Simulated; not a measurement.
# Sc2Cd6, r2SCAN: a self-consistent calculation at fixed positions

Program: an electronic-structure code (development build), plane waves with its own PAW datasets. The cell is strained, with displaced atoms. It was generated, and needn't be a real material.

## Input

Lengths are in Å, energies in eV and positions fractional. Keys for the starting density, mixing and convergence are left out.

```yaml
crystal:
  lattice:
    - [3.1359, 5.502426, 0.001126]
    - [-3.162299, 5.517668, -0.008794]
    - [0.007605, -0.003394, 4.84958]
  atoms:
    - { symbol: Sc, position: [0.345554, 0.330312, 0.27104] }
    - { symbol: Sc, position: [0.654361, 0.676523, 0.728416] }
    - { symbol: Cd, position: [0.851941, 0.809948, 0.264778] }
    - { symbol: Cd, position: [0.191327, 0.68577, 0.732731] }
    - { symbol: Cd, position: [0.334646, 0.853535, 0.250271] }
    - { symbol: Cd, position: [0.117855, 0.188707, 0.774698] }
    - { symbol: Cd, position: [0.820353, 0.337911, 0.263271] }
    - { symbol: Cd, position: [0.653805, 0.184286, 0.774807] }
kpoints:
  mp_grid: { grid: [4, 4, 4], shift: [0.0, 0.5, 0.0] }
magnetization:
  spin_polarized: false
scf:
  occupations: { method: gaussian, width: 0.0336 }
  lower_state_search: "off"
hamiltonian:
  pseudopotentials: { kind: paw }
  xc: r2scan
basis:
  ecutwfc: 500
```

## Result

- Free energy: -53891.8573 eV per cell, -6736.4822 eV per atom (its zero depends on the PAW datasets)
- Energy extrapolated to zero smearing: -53891.8560 eV per cell
- Valence electrons: 142
- k-points at the start of the run: 32
- Spin: not polarised

Electrons near each atom are the smooth valence density's integral over a sphere (radii in Å: Sc 1.40, Cd 1.40). The spheres may overlap, only waves up to 11 Å⁻¹ are summed, and the values aren't ionic charges.

| Atom | Electrons |
|---|---|
| Sc 1 | 9.41 |
| Sc 2 | 9.45 |
| Cd 3 | 18.81 |
| Cd 4 | 18.85 |
| Cd 5 | 18.85 |
| Cd 6 | 18.83 |
| Cd 7 | 18.87 |
| Cd 8 | 18.85 |

Long-wave Fourier components of the smooth valence density, as its integral over the cell times exp(-iG·r), in electrons:

| h k l | d, Å | Re | Im |
|---|---|---|---|
| 1 1 0 | 5.510 | 14.2 | -5.12 |
| 0 1 0 | 5.479 | 6.21 | -0.67 |
| 1 0 0 | 5.457 | 8.16 | 1.04 |
| 0 0 1 | 4.850 | -1.92 | -0.37 |
| 1 1 -1 | 3.643 | 10.5 | -8.55 |
| 1 1 1 | 3.638 | -10.1 | 5.68 |
| 0 1 -1 | 3.638 | -10.6 | -5.31 |
| 1 0 1 | 3.629 | 12.1 | -0.22 |
| 0 1 1 | 3.625 | 17.6 | -6.94 |
| 1 0 -1 | 3.621 | -13.0 | -0.56 |
| 1 2 0 | 3.180 | -14.3 | -3.95 |
| 2 1 0 | 3.166 | -14.7 | -8.10 |
| 1 -1 0 | 3.149 | -16.4 | -2.71 |
| 2 2 0 | 2.755 | -41.2 | 0.73 |

This state isn't known to be the ground state.
